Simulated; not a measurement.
# Gd3Cd3Pd3, PBE: a self-consistent calculation at fixed positions

Program: an electronic-structure code (development build), plane waves with its own PAW datasets. The cell is a crystal's, with a point defect. It was generated, and needn't be a real material.

## Input

Lengths are in Å, energies in eV and positions fractional. Keys for the starting density, mixing and convergence are left out.

```yaml
crystal:
  lattice:
    - [3.738188, 6.38668, 0.009233]
    - [-3.890292, 6.474497, -0.012826]
    - [0.011399, -0.001072, 3.952379]
  atoms:
    - { symbol: Gd, position: [0.586662, 0.405652, 0.997984] }
    - { symbol: Cd, position: [0.39648, 0.001894, 0.999026] }
    - { symbol: Gd, position: [0.9998, 0.592063, 0.989265] }
    - { symbol: Pd, position: [0.000589, 0.001768, 0.002964] }
    - { symbol: Pd, position: [0.66963, 0.661982, 0.499434] }
    - { symbol: Pd, position: [0.336235, 0.33147, 0.492183] }
    - { symbol: Cd, position: [0.258814, 0.754432, 0.498627] }
    - { symbol: Cd, position: [0.742402, 0.994326, 0.49682] }
    - { symbol: Gd, position: [0.987105, 0.264458, 0.501439] }
kpoints:
  mp_grid: { grid: [3, 3, 5], shift: [0.0, 0.5, 0.0] }
magnetization:
  spin_polarized: false
scf:
  occupations: { method: fermi_dirac }
  lower_state_search: "off"
hamiltonian:
  pseudopotentials: { kind: paw }
  xc: pbe
basis:
  ecutwfc: 420
```

## Result

- Free energy: -73662.2511 eV per cell, -8184.6946 eV per atom (its zero depends on the PAW datasets)
- Energy extrapolated to zero smearing: -73661.0092 eV per cell
- Valence electrons: 168
- k-points at the start of the run: 23
- Spin: not polarised

Electrons near each atom are the smooth valence density's integral over a sphere (radii in Å: Gd 1.40, Cd 1.40, Pd 1.40). The spheres may overlap, only waves up to 11 Å⁻¹ are summed, and the values aren't ionic charges.

| Atom | Electrons |
|---|---|
| Gd 1 | 15.91 |
| Cd 2 | 18.69 |
| Gd 3 | 15.91 |
| Pd 4 | 17.43 |
| Pd 5 | 17.35 |
| Pd 6 | 17.32 |
| Cd 7 | 18.85 |
| Cd 8 | 18.84 |
| Gd 9 | 16.09 |

Long-wave Fourier components of the smooth valence density, as its integral over the cell times exp(-iG·r), in electrons:

| h k l | d, Å | Re | Im |
|---|---|---|---|
| 0 1 0 | 6.628 | 8.99 | 2.21 |
| 1 0 0 | 6.494 | 1.59 | -1.33 |
| 1 1 0 | 6.429 | 4.59 | -0.89 |
| 0 0 1 | 3.952 | -16.8 | -0.20 |
| 1 -1 0 | 3.813 | 5.85 | -0.48 |
| 1 2 0 | 3.774 | 10.9 | 4.18 |
| 2 1 0 | 3.700 | 7.16 | -2.87 |
| 0 1 -1 | 3.402 | 7.75 | -2.84 |
| 0 1 1 | 3.387 | 6.51 | -4.64 |
| 1 0 1 | 3.383 | 5.10 | -3.19 |
| 1 0 -1 | 3.369 | 5.82 | -4.82 |
| 1 1 -1 | 3.368 | 1.80 | -3.07 |
| 1 1 1 | 3.366 | 2.81 | -4.24 |
| 0 2 0 | 3.314 | 12.5 | 2.81 |

This state isn't known to be the ground state.
